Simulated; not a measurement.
# Be12Sn4, a composed functional: a self-consistent calculation at fixed positions

Program: an electronic-structure code (development build), plane waves with its own PAW datasets. The cell is a slab in vacuum. It was generated, and needn't be a real material.

## Input

Lengths are in Å, energies in eV and positions fractional. Keys for the starting density, mixing and convergence are left out.

```yaml
crystal:
  lattice:
    - [4.522539, 0.0, 0.0]
    - [0.066854, 4.569679, 0.0]
    - [0.0, 0.0, 17.278363]
  atoms:
    - { symbol: Be, position: [0.250836, 0.984399, 0.030981] }
    - { symbol: Be, position: [0.233443, 0.994238, 0.302615] }
    - { symbol: Be, position: [0.500259, 0.769974, 0.164931] }
    - { symbol: Be, position: [0.469939, 0.757998, 0.434213] }
    - { symbol: Be, position: [0.742912, 0.00501, 0.029897] }
    - { symbol: Be, position: [0.735532, 0.992901, 0.30037] }
    - { symbol: Be, position: [0.492208, 0.24392, 0.16708] }
    - { symbol: Be, position: [0.477885, 0.268179, 0.436932] }
    - { symbol: Be, position: [0.984879, 0.50786, 0.099576] }
    - { symbol: Be, position: [0.979358, 0.50221, 0.363813] }
    - { symbol: Be, position: [0.976488, 0.508416, 0.231711] }
    - { symbol: Be, position: [0.969399, 0.519167, 0.497146] }
    - { symbol: Sn, position: [0.981567, 0.999986, 0.168344] }
    - { symbol: Sn, position: [0.974028, 0.998202, 0.433675] }
    - { symbol: Sn, position: [0.50061, 0.511001, 0.027744] }
    - { symbol: Sn, position: [0.488304, 0.499929, 0.299211] }
kpoints:
  mp_grid: { grid: [4, 4, 1], shift: [0.0, 0.0, 0.0] }
magnetization:
  spin_polarized: false
scf:
  occupations: { method: fermi_dirac }
  lower_state_search: "off"
hamiltonian:
  pseudopotentials: { kind: paw }
  xc: { exchange: rpw86, correlation: pbe }
basis:
  ecutwfc: 420
```

## Result

- Free energy: -25417.6033 eV per cell, -1588.6002 eV per atom (its zero depends on the PAW datasets)
- Energy extrapolated to zero smearing: -25417.5169 eV per cell
- Valence electrons: 80
- k-points at the start of the run: 10
- Spin: not polarised

Electrons near each atom are the smooth valence density's integral over a sphere (radii in Å: Be 1.31, Sn 1.40). The spheres may overlap, only waves up to 11 Å⁻¹ are summed, and the values aren't ionic charges.

| Atom | Electrons |
|---|---|
| Be 1 | 1.77 |
| Be 2 | 1.97 |
| Be 3 | 1.97 |
| Be 4 | 1.82 |
| Be 5 | 1.78 |
| Be 6 | 2.00 |
| Be 7 | 1.93 |
| Be 8 | 1.77 |
| Be 9 | 1.82 |
| Be 10 | 1.97 |
| Be 11 | 2.01 |
| Be 12 | 1.54 |
| Sn 13 | 12.65 |
| Sn 14 | 12.55 |
| Sn 15 | 12.44 |
| Sn 16 | 12.64 |

Long-wave Fourier components of the smooth valence density, as its integral over the cell times exp(-iG·r), in electrons:

| h k l | d, Å | Re | Im |
|---|---|---|---|
| 0 0 1 | 17.278 | 3.09 | -46.7 |
| 0 0 2 | 8.639 | 5.06 | 1.60 |
| 0 0 3 | 5.760 | 3.95 | -13.1 |
| 0 1 0 | 4.570 | 0.14 | 1.34 |
| 1 0 0 | 4.522 | -0.28 | 2.45 |
| 0 1 1 | 4.418 | -8.82 | -1.05 |
| 0 1 -1 | 4.418 | -9.62 | 2.20 |
| 1 0 1 | 4.375 | -10.2 | -1.90 |
| 1 0 -1 | 4.375 | -12.6 | 0.78 |
| 0 0 4 | 4.320 | 6.66 | 3.13 |
| 0 1 2 | 4.039 | 0.37 | -2.36 |
| 0 1 -2 | 4.039 | 0.05 | 4.03 |
| 1 0 2 | 4.006 | 0.32 | -2.31 |
| 1 0 -2 | 4.006 | -0.51 | 4.21 |

This state isn't known to be the ground state.
